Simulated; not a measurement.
# Zn2Br4, PBE: a self-consistent calculation at fixed positions

Program: an electronic-structure code (development build), plane waves with its own PAW datasets. The cell is strained, with displaced atoms. It was generated, and needn't be a real material.

## Input

Lengths are in Å, energies in eV and positions fractional. Keys for the starting density, mixing and convergence are left out.

```yaml
crystal:
  lattice:
    - [5.97084, 3.213112, -0.162626]
    - [-2.118248, 3.43476, -0.114204]
    - [0.025423, -2.485188, 6.534941]
  atoms:
    - { symbol: Zn, position: [0.053026, 0.029059, 0.011365] }
    - { symbol: Zn, position: [0.50139, 0.498886, 0.003483] }
    - { symbol: Br, position: [0.131915, 0.387119, 0.709804] }
    - { symbol: Br, position: [0.588776, 0.863421, 0.728171] }
    - { symbol: Br, position: [0.38598, 0.197625, 0.280465] }
    - { symbol: Br, position: [0.854281, 0.650558, 0.208297] }
kpoints:
  mp_grid: { grid: [3, 5, 3], shift: [0.0, 0.0, 0.0] }
magnetization:
  spin_polarized: false
scf:
  occupations: { method: fermi_dirac, width: 0.1319 }
  lower_state_search: "off"
hamiltonian:
  pseudopotentials: { kind: paw }
  xc: pbe
basis:
  ecutwfc: 420
```

## Result

- Free energy: -17774.3682 eV per cell, -2962.3947 eV per atom (its zero depends on the PAW datasets)
- Energy extrapolated to zero smearing: -17774.3674 eV per cell
- Valence electrons: 52
- k-points at the start of the run: 23
- Spin: not polarised

Electrons near each atom are the smooth valence density's integral over a sphere (radii in Å: Zn 1.40, Br 1.40). The spheres may overlap, only waves up to 11 Å⁻¹ are summed, and the values aren't ionic charges.

| Atom | Electrons |
|---|---|
| Zn 1 | 10.72 |
| Zn 2 | 10.81 |
| Br 3 | 5.94 |
| Br 4 | 5.98 |
| Br 5 | 6.00 |
| Br 6 | 6.02 |

Long-wave Fourier components of the smooth valence density, as its integral over the cell times exp(-iG·r), in electrons:

| h k l | d, Å | Re | Im |
|---|---|---|---|
| 1 0 0 | 6.606 | -2.49 | -3.82 |
| 0 0 1 | 6.437 | 19.7 | -0.78 |
| 1 0 -1 | 5.218 | -0.68 | -0.26 |
| 1 0 1 | 4.175 | 1.61 | -1.72 |
| 0 1 -1 | 3.906 | 0.57 | -0.16 |
| 0 1 0 | 3.778 | -1.59 | -1.82 |
| 1 -1 0 | 3.479 | 19.5 | -1.08 |
| 1 -1 1 | 3.363 | 4.51 | -6.80 |
| 1 1 -1 | 3.361 | 15.3 | -3.54 |
| 2 0 0 | 3.303 | 16.3 | -5.33 |
| 2 0 -1 | 3.242 | 3.20 | -5.00 |
| 0 0 2 | 3.219 | 5.46 | -4.47 |
| 1 0 -2 | 3.181 | -0.23 | 0.44 |
| 1 1 0 | 3.110 | 4.32 | -3.16 |

This state isn't known to be the ground state.
